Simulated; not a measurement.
# Pd3Hg3I3, r2SCAN: a self-consistent calculation at fixed positions

Program: an electronic-structure code (development build), plane waves with its own PAW datasets. The cell is a known structure type with other elements put in, then strained and with its atoms displaced. It was generated, and needn't be a real material.

## Input

Lengths are in Å, energies in eV and positions fractional. Keys for the starting density, mixing and convergence are left out.

```yaml
crystal:
  lattice:
    - [8.579878, -0.056602, -0.029739]
    - [-4.338958, 7.322813, -0.045156]
    - [-0.016021, -0.03734, 4.589658]
  atoms:
    - { symbol: Pd, position: [0.314471, 0.659711, 0.476348] }
    - { symbol: Pd, position: [0.636744, 0.295066, 0.508888] }
    - { symbol: Hg, position: [0.422873, 0.00844, 0.017554] }
    - { symbol: Hg, position: [0.591585, 0.57738, 0.061267] }
    - { symbol: Hg, position: [0.97877, 0.407129, 0.95994] }
    - { symbol: Pd, position: [0.017038, 0.022309, 0.019785] }
    - { symbol: I, position: [0.759617, 0.00493, 0.525084] }
    - { symbol: I, position: [0.261347, 0.246709, 0.485285] }
    - { symbol: I, position: [0.996531, 0.773571, 0.53286] }
kpoints:
  mp_grid: { grid: [3, 3, 4], shift: [0.0, 0.5, 0.0] }
magnetization:
  spin_polarized: false
scf:
  occupations: { method: gaussian, width: 0.2876 }
  lower_state_search: "off"
hamiltonian:
  pseudopotentials: { kind: paw }
  xc: r2scan
basis:
  ecutwfc: 500
```

## Result

- Free energy: -85021.6095 eV per cell, -9446.8455 eV per atom (its zero depends on the PAW datasets)
- Energy extrapolated to zero smearing: -85021.4183 eV per cell
- Valence electrons: 165
- k-points at the start of the run: 19
- Spin: not polarised

Electrons near each atom are the smooth valence density's integral over a sphere (radii in Å: Pd 1.40, Hg 1.40, I 1.40). The spheres may overlap, only waves up to 11 Å⁻¹ are summed, and the values aren't ionic charges.

| Atom | Electrons |
|---|---|
| Pd 1 | 16.86 |
| Pd 2 | 16.91 |
| Hg 3 | 18.42 |
| Hg 4 | 18.44 |
| Hg 5 | 18.43 |
| Pd 6 | 16.96 |
| I 7 | 14.98 |
| I 8 | 14.98 |
| I 9 | 14.99 |

Long-wave Fourier components of the smooth valence density, as its integral over the cell times exp(-iG·r), in electrons:

| h k l | d, Å | Re | Im |
|---|---|---|---|
| 1 -1 0 | 7.439 | 2.53 | -3.90 |
| 1 0 0 | 7.352 | 0.88 | -0.24 |
| 0 1 0 | 7.293 | 7.59 | -7.37 |
| 0 0 1 | 4.589 | -7.37 | -3.45 |
| 2 -1 0 | 4.290 | 11.2 | 7.43 |
| 1 -2 0 | 4.255 | 12.0 | -7.86 |
| 1 1 0 | 4.206 | 12.7 | 0.47 |
| 1 0 -1 | 3.918 | 9.70 | -8.15 |
| 0 1 -1 | 3.913 | -2.14 | -3.46 |
| 1 -1 1 | 3.909 | 2.31 | -10.1 |
| 1 -1 -1 | 3.902 | 2.54 | 8.17 |
| 1 0 1 | 3.868 | 1.82 | 14.1 |
| 0 1 1 | 3.856 | 4.40 | -0.13 |
| 2 -2 0 | 3.719 | 21.9 | -5.94 |

This state isn't known to be the ground state.
